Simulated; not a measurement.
# Te, r2SCAN: a self-consistent calculation at fixed positions

Program: an electronic-structure code (development build), plane waves with its own PAW datasets. The system is an isolated atom, molecule or cluster in a periodic box.

## Input

Lengths are in Å, energies in eV and positions fractional. Keys for the starting density, mixing and convergence are left out.

```yaml
crystal:
  lattice:
    - [9.579434, 0.0, 0.0]
    - [0.0, 11.394082, 0.0]
    - [0.0, 0.0, 8.925034]
  atoms:
    - { symbol: Te, position: [0.241249, 0.049395, 0.319378] }
kpoints:
  mp_grid: { grid: [1, 1, 1], shift: [0.0, 0.0, 0.0] }
magnetization:
  spin_polarized: false
scf:
  occupations: { method: fermi_dirac }
  lower_state_search: "off"
hamiltonian:
  pseudopotentials: { kind: paw }
  xc: r2scan
basis:
  ecutwfc: 500
```

## Result

- Free energy: -6991.7644 eV per cell, -6991.7644 eV per atom (its zero depends on the PAW datasets)
- Energy extrapolated to zero smearing: -6991.5735 eV per cell
- Valence electrons: 16
- k-points at the start of the run: 1
- Spin: not polarised

Electrons near each atom are the smooth valence density's integral over a sphere (radii in Å: Te 1.40). The spheres may overlap, only waves up to 11 Å⁻¹ are summed, and the values aren't ionic charges.

| Atom | Electrons |
|---|---|
| Te 1 | 13.81 |

Long-wave Fourier components of the smooth valence density, as its integral over the cell times exp(-iG·r), in electrons:

| h k l | d, Å | Re | Im |
|---|---|---|---|
| 0 1 0 | 11.394 | 14.5 | -4.66 |
| 1 0 0 | 9.579 | 0.82 | -15.0 |
| 0 0 1 | 8.925 | -6.26 | -13.5 |
| 1 1 0 | 7.332 | -3.62 | -13.9 |
| 1 -1 0 | 7.332 | 5.12 | -13.4 |
| 0 1 1 | 7.026 | -9.64 | -10.4 |
| 0 1 -1 | 7.026 | -1.78 | 14.1 |
| 1 0 1 | 6.530 | -12.9 | 5.19 |
| 1 0 -1 | 6.530 | 12.3 | 6.58 |
| 0 2 0 | 5.697 | 10.9 | -7.80 |
| 1 1 1 | 5.666 | -10.3 | 8.53 |
| 1 1 -1 | 5.666 | 13.2 | 2.40 |
| 1 -1 1 | 5.666 | -13.3 | 0.94 |
| 1 -1 -1 | 5.666 | 9.31 | 9.61 |

This state isn't known to be the ground state.
